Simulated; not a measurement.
# K3NaSe2O8, r2SCAN: a self-consistent calculation at fixed positions

Program: an electronic-structure code (development build), plane waves with its own PAW datasets. The cell is a known structure type with other elements put in, then strained and with its atoms displaced. It was generated, and needn't be a real material.

## Input

Lengths are in Å, energies in eV and positions fractional. Keys for the starting density, mixing and convergence are left out.

```yaml
crystal:
  lattice:
    - [2.841281, 4.945019, 0.003698]
    - [-2.85388, 4.952293, -0.003634]
    - [0.009434, 4.7e-05, 7.230664]
  atoms:
    - { symbol: K, position: [0.995306, 0.002916, 0.000176] }
    - { symbol: Na, position: [0.008086, 0.000696, 0.493792] }
    - { symbol: K, position: [0.652576, 0.676869, 0.67911] }
    - { symbol: K, position: [0.33467, 0.335402, 0.318923] }
    - { symbol: Se, position: [0.671325, 0.673749, 0.237862] }
    - { symbol: Se, position: [0.331276, 0.33205, 0.769034] }
    - { symbol: O, position: [0.656914, 0.675586, 0.030693] }
    - { symbol: O, position: [0.333894, 0.330197, 0.968119] }
    - { symbol: O, position: [0.801291, 0.396308, 0.299417] }
    - { symbol: O, position: [0.803064, 0.808963, 0.301188] }
    - { symbol: O, position: [0.396933, 0.799321, 0.306117] }
    - { symbol: O, position: [0.185483, 0.624336, 0.7003] }
    - { symbol: O, position: [0.620968, 0.182263, 0.694866] }
    - { symbol: O, position: [0.19416, 0.199748, 0.693477] }
kpoints:
  mp_grid: { grid: [4, 4, 3], shift: [0.0, 0.0, 0.5] }
magnetization:
  spin_polarized: false
scf:
  occupations: { method: fermi_dirac, width: 0.1021 }
  lower_state_search: "off"
hamiltonian:
  pseudopotentials: { kind: paw }
  xc: r2scan
basis:
  ecutwfc: 500
```

## Result

- Free energy: -21612.5505 eV per cell, -1543.7536 eV per atom (its zero depends on the PAW datasets)
- Energy extrapolated to zero smearing: -21612.5505 eV per cell
- Valence electrons: 116
- k-points at the start of the run: 26
- Spin: not polarised

Electrons near each atom are the smooth valence density's integral over a sphere (radii in Å: K 1.40, Na 1.40, Se 1.40, O 0.95). The spheres may overlap, only waves up to 11 Å⁻¹ are summed, and the values aren't ionic charges.

| Atom | Electrons |
|---|---|
| K 1 | 7.81 |
| Na 2 | 8.34 |
| K 3 | 7.87 |
| K 4 | 7.86 |
| Se 5 | 22.56 |
| Se 6 | 21.65 |
| O 7 | 6.10 |
| O 8 | 6.23 |
| O 9 | 6.25 |
| O 10 | 6.38 |
| O 11 | 6.26 |
| O 12 | 6.05 |
| O 13 | 6.06 |
| O 14 | 6.25 |

Long-wave Fourier components of the smooth valence density, as its integral over the cell times exp(-iG·r), in electrons:

| h k l | d, Å | Re | Im |
|---|---|---|---|
| 0 0 1 | 7.231 | -4.27 | -0.41 |
| 1 1 0 | 4.949 | -12.8 | -0.01 |
| 0 1 0 | 4.942 | -10.3 | 1.12 |
| 1 0 0 | 4.931 | -12.1 | 0.14 |
| 0 1 -1 | 4.084 | -29.8 | -1.03 |
| 1 1 1 | 4.084 | -29.4 | 1.43 |
| 1 1 -1 | 4.084 | 20.2 | 0.66 |
| 1 0 1 | 4.078 | 21.4 | 0.05 |
| 0 1 1 | 4.076 | 20.6 | -0.25 |
| 1 0 -1 | 4.069 | -30.2 | -0.01 |
| 0 0 2 | 3.615 | -31.6 | 1.28 |
| 0 1 -2 | 2.921 | 14.9 | -0.25 |
| 1 1 2 | 2.919 | 15.6 | -0.51 |
| 1 1 -2 | 2.919 | 28.0 | -1.00 |

This state isn't known to be the ground state.
